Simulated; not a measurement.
# Fe2Y4S8, PBE: a self-consistent calculation at fixed positions

Program: an electronic-structure code (development build), plane waves with its own PAW datasets. The cell is a known structure type with other elements put in, then strained and with its atoms displaced. It was generated, and needn't be a real material.

## Input

Lengths are in Å, energies in eV and positions fractional. Keys for the starting density, mixing and convergence are left out.

```yaml
crystal:
  lattice:
    - [0.067221, 5.417449, 5.576087]
    - [5.431525, 0.238575, 5.404734]
    - [5.626115, 5.440685, 0.043985]
  atoms:
    - { symbol: Fe, position: [0.988611, 0.001619, 0.983581] }
    - { symbol: Fe, position: [0.264939, 0.252527, 0.281555] }
    - { symbol: "Y", position: [0.573, 0.66702, 0.592714] }
    - { symbol: "Y", position: [0.119862, 0.632656, 0.593046] }
    - { symbol: "Y", position: [0.610883, 0.631584, 0.144693] }
    - { symbol: "Y", position: [0.611393, 0.097961, 0.651708] }
    - { symbol: S, position: [0.407929, 0.362519, 0.343876] }
    - { symbol: S, position: [0.38443, 0.909642, 0.85373] }
    - { symbol: S, position: [0.365316, 0.392828, 0.860594] }
    - { symbol: S, position: [0.85069, 0.390295, 0.85763] }
    - { symbol: S, position: [0.840257, 0.384119, 0.342656] }
    - { symbol: S, position: [0.839732, 0.86045, 0.879023] }
    - { symbol: S, position: [0.374343, 0.824413, 0.36782] }
    - { symbol: S, position: [0.862765, 0.855271, 0.408166] }
kpoints:
  mp_grid: { grid: [3, 3, 3], shift: [0.0, 0.5, 0.5] }
magnetization:
  spin_polarized: false
scf:
  occupations: { method: fermi_dirac }
  lower_state_search: "off"
hamiltonian:
  pseudopotentials: { kind: paw }
  xc: pbe
basis:
  ecutwfc: 420
```

## Result

- Free energy: -31583.6811 eV per cell, -2255.9772 eV per atom (its zero depends on the PAW datasets)
- Energy extrapolated to zero smearing: -31583.2799 eV per cell
- Valence electrons: 124
- k-points at the start of the run: 14
- Spin: not polarised

Electrons near each atom are the smooth valence density's integral over a sphere (radii in Å: Fe 1.40, Y 1.40, S 1.32). The spheres may overlap, only waves up to 11 Å⁻¹ are summed, and the values aren't ionic charges.

| Atom | Electrons |
|---|---|
| Fe 1 | 15.11 |
| Fe 2 | 15.37 |
| Y 3 | 9.04 |
| Y 4 | 9.08 |
| Y 5 | 9.42 |
| Y 6 | 9.25 |
| S 7 | 5.60 |
| S 8 | 5.53 |
| S 9 | 5.35 |
| S 10 | 5.31 |
| S 11 | 5.47 |
| S 12 | 5.51 |
| S 13 | 5.77 |
| S 14 | 5.51 |

Long-wave Fourier components of the smooth valence density, as its integral over the cell times exp(-iG·r), in electrons:

| h k l | d, Å | Re | Im |
|---|---|---|---|
| 1 1 1 | 6.398 | 2.69 | 0.00 |
| 0 0 1 | 6.323 | -2.93 | -2.31 |
| 1 0 0 | 6.288 | -5.18 | -1.10 |
| 0 1 0 | 6.027 | 3.11 | 2.24 |
| 0 1 1 | 5.489 | 1.75 | 4.47 |
| 1 1 0 | 5.464 | -1.35 | 2.28 |
| 1 0 1 | 5.302 | 2.30 | 7.62 |
| 1 0 -1 | 3.921 | 25.3 | 2.31 |
| 1 1 2 | 3.911 | 23.2 | 0.38 |
| 2 1 1 | 3.885 | 26.3 | -5.54 |
| 1 2 1 | 3.825 | 25.5 | -8.50 |
| 0 1 -1 | 3.730 | 24.3 | -9.47 |
| 1 -1 0 | 3.723 | 24.2 | 3.22 |
| 0 1 2 | 3.354 | 24.6 | 24.8 |

This state isn't known to be the ground state.
